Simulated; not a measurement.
# CaO, PBEsol: a self-consistent calculation at fixed positions

Program: an electronic-structure code (development build), plane waves with its own PAW datasets. The cell matches entry 9006739 of the Crystallography Open Database, at 1.039 times its volume per atom.

## Input

Lengths are in Å, energies in eV and positions fractional. Keys for the starting density, mixing and convergence are left out.

```yaml
crystal:
  lattice:
    - [0.0, 2.51382529, 2.51382529]
    - [2.51382529, 0.0, 2.51382529]
    - [2.51382529, 2.51382529, 0.0]
  atoms:
    - { symbol: Ca, position: [0.0, 0.0, 0.0] }
    - { symbol: O, position: [0.5, 0.5, 0.5] }
kpoints:
  mp_grid: { grid: [6, 6, 6], shift: [0.0, 0.0, 0.0] }
magnetization:
  spin_polarized: false
scf:
  occupations: { method: fermi_dirac, width: 0.0625 }
  lower_state_search: "off"
hamiltonian:
  pseudopotentials: { kind: paw }
  xc: pbesol
basis:
  ecutwfc: 420
```

## Result

- Free energy: -2357.8855 eV per cell, -1178.9428 eV per atom (its zero depends on the PAW datasets)
- Energy extrapolated to zero smearing: -2357.8855 eV per cell
- Valence electrons: 16
- k-points at the start of the run: 16
- Spin: not polarised

Electrons near each atom are the smooth valence density's integral over a sphere (radii in Å: Ca 1.40, O 0.95). The spheres may overlap, only waves up to 11 Å⁻¹ are summed, and the values aren't ionic charges.

| Atom | Electrons |
|---|---|
| Ca 1 | 8.49 |
| O 2 | 5.57 |

Long-wave Fourier components of the smooth valence density, as its integral over the cell times exp(-iG·r), in electrons:

| h k l | d, Å | Re | Im |
|---|---|---|---|
| 0 0 1 | 2.903 | 1.03 | 0.00 |
| 0 1 0 | 2.903 | 1.03 | 0.00 |
| 1 0 0 | 2.903 | 1.03 | 0.00 |
| 1 1 1 | 2.903 | 1.03 | 0.00 |
| 0 1 1 | 2.514 | 8.76 | 0.00 |
| 1 0 1 | 2.514 | 8.76 | 0.00 |
| 1 1 0 | 2.514 | 8.76 | 0.00 |
| 1 2 1 | 1.778 | 5.35 | 0.00 |
| 2 1 1 | 1.778 | 5.35 | 0.00 |
| 0 1 -1 | 1.778 | 5.35 | 0.00 |
| 1 0 -1 | 1.778 | 5.35 | 0.00 |
| 1 1 2 | 1.778 | 5.35 | 0.00 |
| 1 -1 0 | 1.778 | 5.35 | 0.00 |
| 0 1 2 | 1.516 | 0.30 | 0.00 |

This state isn't known to be the ground state.
